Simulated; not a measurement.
# Yb4Cu4Si4, PBE: a self-consistent calculation at fixed positions

Program: an electronic-structure code (development build), plane waves with its own PAW datasets. The cell is strained, with displaced atoms. It was generated, and needn't be a real material.

## Input

Lengths are in Å, energies in eV and positions fractional. Keys for the starting density, mixing and convergence are left out.

```yaml
crystal:
  lattice:
    - [6.260459, 3.726055, 0.038328]
    - [-2.096298, 3.742472, -0.064065]
    - [0.088633, -0.076897, 7.425937]
  atoms:
    - { symbol: Yb, position: [0.012373, 0.007208, 0.006514] }
    - { symbol: Yb, position: [0.481852, 0.487692, 0.012707] }
    - { symbol: Yb, position: [0.004063, 0.981896, 0.503867] }
    - { symbol: Yb, position: [0.496128, 0.51261, 0.508069] }
    - { symbol: Cu, position: [0.155647, 0.506339, 0.245052] }
    - { symbol: Cu, position: [0.66093, 0.002296, 0.244372] }
    - { symbol: Cu, position: [0.354774, 0.999661, 0.740658] }
    - { symbol: Cu, position: [0.820141, 0.502253, 0.766152] }
    - { symbol: Si, position: [0.166663, 0.476344, 0.752096] }
    - { symbol: Si, position: [0.65179, 0.974229, 0.745705] }
    - { symbol: Si, position: [0.330461, 0.974719, 0.248626] }
    - { symbol: Si, position: [0.816239, 0.469589, 0.253232] }
kpoints:
  mp_grid: { grid: [3, 4, 3], shift: [0.0, 0.0, 0.5] }
magnetization:
  spin_polarized: false
scf:
  occupations: { method: fermi_dirac }
  lower_state_search: "off"
hamiltonian:
  pseudopotentials: { kind: paw }
  xc: pbe
basis:
  ecutwfc: 420
```

## Result

- Free energy: -84229.4098 eV per cell, -7019.1175 eV per atom (its zero depends on the PAW datasets)
- Energy extrapolated to zero smearing: -84229.0931 eV per cell
- Valence electrons: 188
- k-points at the start of the run: 19
- Spin: not polarised

Electrons near each atom are the smooth valence density's integral over a sphere (radii in Å: Yb 1.40, Cu 1.40, Si 1.40). The spheres may overlap, only waves up to 11 Å⁻¹ are summed, and the values aren't ionic charges.

| Atom | Electrons |
|---|---|
| Yb 1 | 22.03 |
| Yb 2 | 22.04 |
| Yb 3 | 22.01 |
| Yb 4 | 22.05 |
| Cu 5 | 18.64 |
| Cu 6 | 18.68 |
| Cu 7 | 18.77 |
| Cu 8 | 18.58 |
| Si 9 | 3.34 |
| Si 10 | 3.50 |
| Si 11 | 3.40 |
| Si 12 | 3.36 |

Long-wave Fourier components of the smooth valence density, as its integral over the cell times exp(-iG·r), in electrons:

| h k l | d, Å | Re | Im |
|---|---|---|---|
| 0 0 1 | 7.423 | 1.84 | -1.12 |
| 1 0 0 | 7.282 | -3.30 | -3.02 |
| 1 0 1 | 5.227 | -0.09 | -4.09 |
| 1 0 -1 | 5.170 | 3.03 | 2.80 |
| 0 1 0 | 4.287 | -0.04 | 2.02 |
| 0 1 -1 | 3.761 | -2.16 | -6.02 |
| 1 1 0 | 3.738 | 36.3 | 1.29 |
| 0 0 2 | 3.712 | 2.99 | -7.99 |
| 0 1 1 | 3.665 | -2.57 | -5.50 |
| 1 -1 0 | 3.652 | 34.9 | -1.01 |
| 2 0 0 | 3.641 | 41.7 | -0.52 |
| 1 1 -1 | 3.366 | -48.0 | 2.78 |
| 1 0 2 | 3.322 | -1.54 | -1.16 |
| 1 -1 1 | 3.318 | 45.4 | 2.27 |

This state isn't known to be the ground state.
